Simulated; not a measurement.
# Yb2Zn2In2, a composed functional: a self-consistent calculation at fixed positions

Program: an electronic-structure code (development build), plane waves with its own PAW datasets. The cell is a known structure type with other elements put in, then strained and with its atoms displaced. It was generated, and needn't be a real material.

## Input

Lengths are in Å, energies in eV and positions fractional. Keys for the starting density, mixing and convergence are left out.

```yaml
crystal:
  lattice:
    - [2.259712, 3.877866, -0.048521]
    - [-2.287366, 3.893832, -0.132206]
    - [0.134573, -0.167792, 7.99805]
  atoms:
    - { symbol: Yb, position: [0.972418, 0.013181, 0.260715], spin: 1.0 }
    - { symbol: Yb, position: [0.987579, 0.015762, 0.75784], spin: 1.0 }
    - { symbol: Zn, position: [0.322786, 0.33467, 0.062359], spin: 0.0 }
    - { symbol: Zn, position: [0.65916, 0.662494, 0.559158], spin: 0.0 }
    - { symbol: In, position: [0.339815, 0.311046, 0.480688], spin: 0.0 }
    - { symbol: In, position: [0.664364, 0.658774, 0.969718], spin: 0.0 }
kpoints:
  mp_grid: { grid: [5, 5, 3], shift: [0, 0, 0] }
magnetization:
  spin_polarized: true
scf:
  occupations: { method: cold, width: 0.068 }
hamiltonian:
  pseudopotentials: { kind: paw }
  xc:
    exchange: hjs_pbesol
    correlation: pbesol
    exx: { coeff: 0.253, omega: 0.257 }
basis:
  ecutwfc: 420
```

## Result

- Free energy: -45096.6847 eV per cell, -7516.1141 eV per atom (its zero depends on the PAW datasets)
- Energy extrapolated to zero smearing: -45096.6843 eV per cell
- Valence electrons: 98
- k-points at the start of the run: 38
- Spin: collinear, with every site's spin moment under 0.01 μB

Electrons near each atom are the smooth valence density's integral over a sphere (radii in Å: Yb 1.40, Zn 1.40, In 1.40). The spheres may overlap, only waves up to 11 Å⁻¹ are summed, and the values aren't ionic charges.

| Atom | Electrons |
|---|---|
| Yb 1 | 22.10 |
| Yb 2 | 22.12 |
| Zn 3 | 11.27 |
| Zn 4 | 11.31 |
| In 5 | 11.63 |
| In 6 | 11.62 |

Long-wave Fourier components of the smooth valence density, as its integral over the cell times exp(-iG·r), in electrons:

| h k l | d, Å | Re | Im |
|---|---|---|---|
| 0 0 1 | 7.988 | -0.61 | 0.62 |
| 0 0 2 | 3.994 | -5.93 | -3.25 |
| 0 1 0 | 3.933 | 19.1 | -4.35 |
| 1 0 0 | 3.913 | 18.2 | 4.32 |
| 1 1 0 | 3.883 | 18.6 | -0.10 |
| 0 1 -1 | 3.604 | 6.47 | 1.04 |
| 1 1 -1 | 3.554 | -10.3 | -0.36 |
| 1 0 1 | 3.525 | -5.77 | -0.75 |
| 1 0 -1 | 3.503 | 7.36 | -0.19 |
| 0 1 1 | 3.457 | -9.40 | -0.09 |
| 1 1 1 | 3.433 | 10.1 | 0.69 |
| 0 1 -2 | 2.879 | -43.7 | -5.31 |
| 1 1 -2 | 2.848 | -45.2 | -9.10 |
| 1 0 2 | 2.806 | -45.8 | 2.66 |

This state isn't known to be the ground state.
